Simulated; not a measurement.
# Al6Ni4Eu2, r2SCAN: a self-consistent calculation at fixed positions

Program: an electronic-structure code (development build), plane waves with its own PAW datasets. The cell is a crystal's, with a point defect. It was generated, and needn't be a real material.

## Input

Lengths are in Å, energies in eV and positions fractional. Keys for the starting density, mixing and convergence are left out.

```yaml
crystal:
  lattice:
    - [5.070618, 3.96049, 0.01378]
    - [5.132089, -4.040315, -0.09091]
    - [0.038951, -0.068654, -5.262129]
  atoms:
    - { symbol: Al, position: [0.467502, 0.934252, 0.751945] }
    - { symbol: Al, position: [0.50145, 0.102971, 0.202533] }
    - { symbol: Al, position: [0.88246, 0.469183, 0.25445] }
    - { symbol: Al, position: [0.06176, 0.514146, 0.72348] }
    - { symbol: Ni, position: [0.191356, 0.21045, 0.01367] }
    - { symbol: Ni, position: [0.777916, 0.792056, 0.481775] }
    - { symbol: Ni, position: [0.830127, 0.812873, 0.988698] }
    - { symbol: Al, position: [0.192527, 0.215619, 0.510251] }
    - { symbol: Ni, position: [0.025454, 0.935235, 0.728206] }
    - { symbol: Al, position: [0.956591, 0.028119, 0.246668] }
    - { symbol: Eu, position: [0.630611, 0.347656, 0.783668] }
    - { symbol: Eu, position: [0.370904, 0.631404, 0.281975] }
kpoints:
  mp_grid: { grid: [3, 3, 4], shift: [0.0, 0.5, 0.0] }
magnetization:
  spin_polarized: false
scf:
  occupations: { method: fermi_dirac, width: 0.0131 }
  lower_state_search: standard
hamiltonian:
  pseudopotentials: { kind: paw }
  xc: r2scan
basis:
  ecutwfc: 500
```

## Result

- Free energy: -44172.2355 eV per cell, -3681.0196 eV per atom (its zero depends on the PAW datasets)
- Energy extrapolated to zero smearing: -44172.2305 eV per cell
- Valence electrons: 124
- k-points at the start of the run: 19
- Spin: not polarised

Electrons near each atom are the smooth valence density's integral over a sphere (radii in Å: Al 1.40, Ni 1.38, Eu 1.40). The spheres may overlap, only waves up to 11 Å⁻¹ are summed, and the values aren't ionic charges.

| Atom | Electrons |
|---|---|
| Al 1 | 2.15 |
| Al 2 | 2.34 |
| Al 3 | 2.20 |
| Al 4 | 2.33 |
| Ni 5 | 17.90 |
| Ni 6 | 17.79 |
| Ni 7 | 17.92 |
| Al 8 | 2.52 |
| Ni 9 | 17.76 |
| Al 10 | 2.33 |
| Eu 11 | 14.73 |
| Eu 12 | 14.68 |

Long-wave Fourier components of the smooth valence density, as its integral over the cell times exp(-iG·r), in electrons:

| h k l | d, Å | Re | Im |
|---|---|---|---|
| 0 1 0 | 6.341 | 14.2 | 17.8 |
| 1 0 0 | 6.248 | 16.0 | 11.8 |
| 0 0 1 | 5.260 | 12.7 | 12.4 |
| 1 1 0 | 5.101 | -0.76 | 14.5 |
| 0 1 1 | 4.109 | 14.2 | -5.37 |
| 1 0 -1 | 4.047 | 20.1 | -24.6 |
| 1 0 1 | 4.002 | -5.95 | 3.15 |
| 1 -1 0 | 3.999 | 53.3 | -6.52 |
| 0 1 -1 | 3.991 | -5.55 | -32.8 |
| 1 1 1 | 3.689 | -15.1 | 12.0 |
| 1 1 -1 | 3.635 | -2.98 | -17.4 |
| 1 -1 -1 | 3.224 | -15.4 | -12.2 |
| 0 2 0 | 3.171 | -27.2 | 19.5 |
| 1 2 0 | 3.147 | -32.6 | 2.40 |

This state isn't known to be the ground state.
